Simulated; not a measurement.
# Ti10Rh2Sb4, PBE: a self-consistent calculation at fixed positions

Program: an electronic-structure code (development build), plane waves with its own PAW datasets. The cell is a crystal's, with a point defect. It was generated, and needn't be a real material.

## Input

Lengths are in Å, energies in eV and positions fractional. Keys for the starting density, mixing and convergence are left out.

```yaml
crystal:
  lattice:
    - [0.077811, 0.063331, 5.376309]
    - [5.051589, -5.16825, 2.702441]
    - [5.236123, 5.430595, -2.548898]
  atoms:
    - { symbol: Ti, position: [0.214634, 0.858976, 0.266657] }
    - { symbol: Ti, position: [0.046254, 0.730232, 0.850344] }
    - { symbol: Ti, position: [0.816662, 0.137933, 0.725005] }
    - { symbol: Ti, position: [0.936292, 0.288492, 0.137477] }
    - { symbol: Ti, position: [0.294817, 0.284474, 0.887067] }
    - { symbol: Ti, position: [0.427153, 0.878328, 0.702909] }
    - { symbol: Ti, position: [0.694846, 0.734882, 0.144222] }
    - { symbol: Ti, position: [0.577389, 0.148413, 0.26092] }
    - { symbol: Ti, position: [0.777126, 0.515464, 0.493864] }
    - { symbol: Rh, position: [0.236956, 0.506329, 0.504276] }
    - { symbol: Rh, position: [0.220454, 0.005973, 0.02727] }
    - { symbol: Ti, position: [0.75803, 0.987596, 0.992071] }
    - { symbol: Sb, position: [0.648526, 0.516367, 0.815809] }
    - { symbol: Sb, position: [0.138664, 0.179774, 0.494217] }
    - { symbol: Sb, position: [0.278541, 0.491727, 0.170025] }
    - { symbol: Sb, position: [0.843263, 0.823316, 0.504673] }
kpoints:
  mp_grid: { grid: [4, 3, 3], shift: [0.0, 0.5, 0.5] }
magnetization:
  spin_polarized: false
scf:
  occupations: { method: fermi_dirac }
  lower_state_search: "off"
hamiltonian:
  pseudopotentials: { kind: paw }
  xc: pbe
basis:
  ecutwfc: 420
```

## Result

- Free energy: -63745.3464 eV per cell, -3984.0841 eV per atom (its zero depends on the PAW datasets)
- Energy extrapolated to zero smearing: -63745.0711 eV per cell
- Valence electrons: 214
- k-points at the start of the run: 19
- Spin: not polarised

Electrons near each atom are the smooth valence density's integral over a sphere (radii in Å: Ti 1.40, Rh 1.40, Sb 1.40). The spheres may overlap, only waves up to 11 Å⁻¹ are summed, and the values aren't ionic charges.

| Atom | Electrons |
|---|---|
| Ti 1 | 11.02 |
| Ti 2 | 10.93 |
| Ti 3 | 10.83 |
| Ti 4 | 10.99 |
| Ti 5 | 10.86 |
| Ti 6 | 10.83 |
| Ti 7 | 10.90 |
| Ti 8 | 10.90 |
| Ti 9 | 11.06 |
| Rh 10 | 16.33 |
| Rh 11 | 16.68 |
| Ti 12 | 11.44 |
| Sb 13 | 13.29 |
| Sb 14 | 13.34 |
| Sb 15 | 13.42 |
| Sb 16 | 13.45 |

Long-wave Fourier components of the smooth valence density, as its integral over the cell times exp(-iG·r), in electrons:

| h k l | d, Å | Re | Im |
|---|---|---|---|
| 0 0 1 | 7.585 | 6.55 | -3.18 |
| 0 1 0 | 7.218 | 5.93 | 1.88 |
| 0 1 -1 | 5.325 | 21.8 | -2.66 |
| 0 1 1 | 5.138 | 15.3 | -4.99 |
| 1 0 0 | 4.841 | 12.0 | -9.48 |
| 1 1 0 | 4.819 | -5.66 | 0.97 |
| 1 1 -1 | 4.755 | 2.38 | -8.46 |
| 1 0 -1 | 4.707 | 4.50 | -0.48 |
| 0 0 2 | 3.792 | 12.9 | -9.14 |
| 1 0 1 | 3.652 | -18.5 | -3.18 |
| 1 1 1 | 3.611 | 11.4 | -0.21 |
| 0 2 0 | 3.609 | 12.1 | 1.08 |
| 1 1 -2 | 3.532 | -11.2 | -1.30 |
| 1 -1 0 | 3.521 | 14.6 | 4.38 |

This state isn't known to be the ground state.
